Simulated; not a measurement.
# MoO6CoSr2, PBE: a self-consistent calculation at fixed positions

Program: an electronic-structure code (development build), plane waves with its own PAW datasets. The cell is strained, with displaced atoms. It was generated, and needn't be a real material.

## Input

Lengths are in Å, energies in eV and positions fractional. Keys for the starting density, mixing and convergence are left out.

```yaml
crystal:
  lattice:
    - [0.003515, 3.966812, 3.915056]
    - [4.140009, -0.018549, 3.93712]
    - [4.065077, 3.913945, 0.056382]
  atoms:
    - { symbol: Mo, position: [0.984137, 0.01967, 0.008682] }
    - { symbol: O, position: [0.739289, 0.272972, 0.228997] }
    - { symbol: O, position: [0.250103, 0.76563, 0.217598] }
    - { symbol: O, position: [0.246629, 0.783696, 0.732492] }
    - { symbol: O, position: [0.734297, 0.247555, 0.769746] }
    - { symbol: O, position: [0.271808, 0.265376, 0.707157] }
    - { symbol: O, position: [0.685155, 0.764578, 0.269671] }
    - { symbol: Co, position: [0.447563, 0.527075, 0.503209] }
    - { symbol: Sr, position: [0.23256, 0.226575, 0.246695] }
    - { symbol: Sr, position: [0.768249, 0.732203, 0.798007] }
kpoints:
  mp_grid: { grid: [4, 4, 4], shift: [0.0, 0.5, 0.0] }
magnetization:
  spin_polarized: false
scf:
  occupations: { method: fermi_dirac }
  lower_state_search: "off"
hamiltonian:
  pseudopotentials: { kind: paw }
  xc: pbe
basis:
  ecutwfc: 420
```

## Result

- Free energy: -20580.4847 eV per cell, -2058.0485 eV per atom (its zero depends on the PAW datasets)
- Energy extrapolated to zero smearing: -20580.4094 eV per cell
- Valence electrons: 87
- k-points at the start of the run: 32
- Spin: not polarised

Electrons near each atom are the smooth valence density's integral over a sphere (radii in Å: Mo 1.40, O 0.95, Co 1.39, Sr 1.40). The spheres may overlap, only waves up to 11 Å⁻¹ are summed, and the values aren't ionic charges.

| Atom | Electrons |
|---|---|
| Mo 1 | 13.20 |
| O 2 | 5.68 |
| O 3 | 5.74 |
| O 4 | 5.65 |
| O 5 | 5.66 |
| O 6 | 5.73 |
| O 7 | 5.67 |
| Co 8 | 17.70 |
| Sr 9 | 8.05 |
| Sr 10 | 8.09 |

Long-wave Fourier components of the smooth valence density, as the integral over the cell of the density times exp(-iG·r), in electrons:

| h k l | d, Å | Re | Im |
|---|---|---|---|
| 0 1 0 | 4.638 | -2.91 | 1.16 |
| 1 1 1 | 4.612 | -7.56 | -2.75 |
| 1 0 0 | 4.606 | -5.65 | -4.08 |
| 0 0 1 | 4.526 | -2.37 | -0.57 |
| 0 1 1 | 4.100 | 21.2 | -3.91 |
| 1 0 1 | 3.949 | 21.1 | 9.30 |
| 1 1 0 | 3.897 | 21.6 | -1.27 |
| 1 -1 0 | 2.870 | 17.3 | 5.48 |
| 1 2 1 | 2.853 | 18.8 | 0.68 |
| 1 1 2 | 2.819 | 18.0 | -0.77 |
| 1 0 -1 | 2.797 | 18.7 | 6.65 |
| 2 1 1 | 2.787 | 17.6 | 2.90 |
| 0 1 -1 | 2.761 | 18.3 | -0.50 |
| 0 2 1 | 2.476 | -5.66 | 1.98 |

This state isn't known to be the ground state. Spin polarisation was switched off, and a magnetic state may lie much lower.
